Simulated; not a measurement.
# Cs2Gd2S4, PBE: a self-consistent calculation at fixed positions

Program: an electronic-structure code (development build), plane waves with its own PAW datasets. The cell is disordered. It was generated, and needn't be a real material.

## Input

Lengths are in Å, energies in eV and positions fractional. Keys for the starting density, mixing and convergence are left out.

```yaml
crystal:
  lattice:
    - [7.207591, 0.600879, -0.447016]
    - [1.52288, 6.707469, -1.463415]
    - [0.671487, 0.490827, 5.176598]
  atoms:
    - { symbol: Cs, position: [0.727136, 0.035443, 0.200664] }
    - { symbol: Cs, position: [0.484464, 0.659084, 0.854798] }
    - { symbol: Gd, position: [0.148328, 0.171425, 0.422265] }
    - { symbol: Gd, position: [0.044156, 0.506276, 0.972432] }
    - { symbol: S, position: [0.724734, 0.486217, 0.313186] }
    - { symbol: S, position: [0.982236, 0.69494, 0.504672] }
    - { symbol: S, position: [0.368617, 0.442401, 0.320763] }
    - { symbol: S, position: [0.466845, 0.100696, 0.736589] }
kpoints:
  mp_grid: { grid: [3, 3, 4], shift: [0.5, 0.5, 0.0] }
magnetization:
  spin_polarized: false
scf:
  occupations: { method: fermi_dirac }
  lower_state_search: "off"
hamiltonian:
  pseudopotentials: { kind: paw }
  xc: pbe
basis:
  ecutwfc: 420
```

## Result

- Free energy: -33605.8606 eV per cell, -4200.7326 eV per atom (its zero depends on the PAW datasets)
- Energy extrapolated to zero smearing: -33604.9729 eV per cell
- Valence electrons: 78
- k-points at the start of the run: 19
- Spin: not polarised

Electrons near each atom are the smooth valence density's integral over a sphere (radii in Å: Cs 1.40, Gd 1.40, S 1.32). The spheres may overlap, only waves up to 11 Å⁻¹ are summed, and the values aren't ionic charges.

| Atom | Electrons |
|---|---|
| Cs 1 | 6.74 |
| Cs 2 | 6.74 |
| Gd 3 | 15.80 |
| Gd 4 | 15.82 |
| S 5 | 5.20 |
| S 6 | 5.18 |
| S 7 | 5.18 |
| S 8 | 5.21 |

Long-wave Fourier components of the smooth valence density, as its integral over the cell times exp(-iG·r), in electrons:

| h k l | d, Å | Re | Im |
|---|---|---|---|
| 1 0 0 | 6.856 | 12.0 | -9.82 |
| 0 1 0 | 6.646 | -12.8 | -9.37 |
| 1 1 0 | 5.769 | -20.0 | -1.17 |
| 0 0 1 | 5.192 | -1.98 | -8.86 |
| 1 0 1 | 4.370 | 2.76 | 0.62 |
| 0 1 -1 | 4.346 | -5.11 | 11.6 |
| 1 -1 0 | 4.160 | 0.93 | 4.88 |
| 1 0 -1 | 3.941 | -2.20 | 11.5 |
| 1 1 -1 | 3.882 | -3.42 | 12.8 |
| 0 1 1 | 3.877 | -22.6 | 8.26 |
| 1 1 1 | 3.837 | -5.04 | 6.27 |
| 2 1 0 | 3.536 | -22.2 | 7.46 |
| 1 -1 1 | 3.491 | -19.3 | -1.25 |
| 1 2 0 | 3.448 | -3.41 | 3.07 |

This state isn't known to be the ground state.
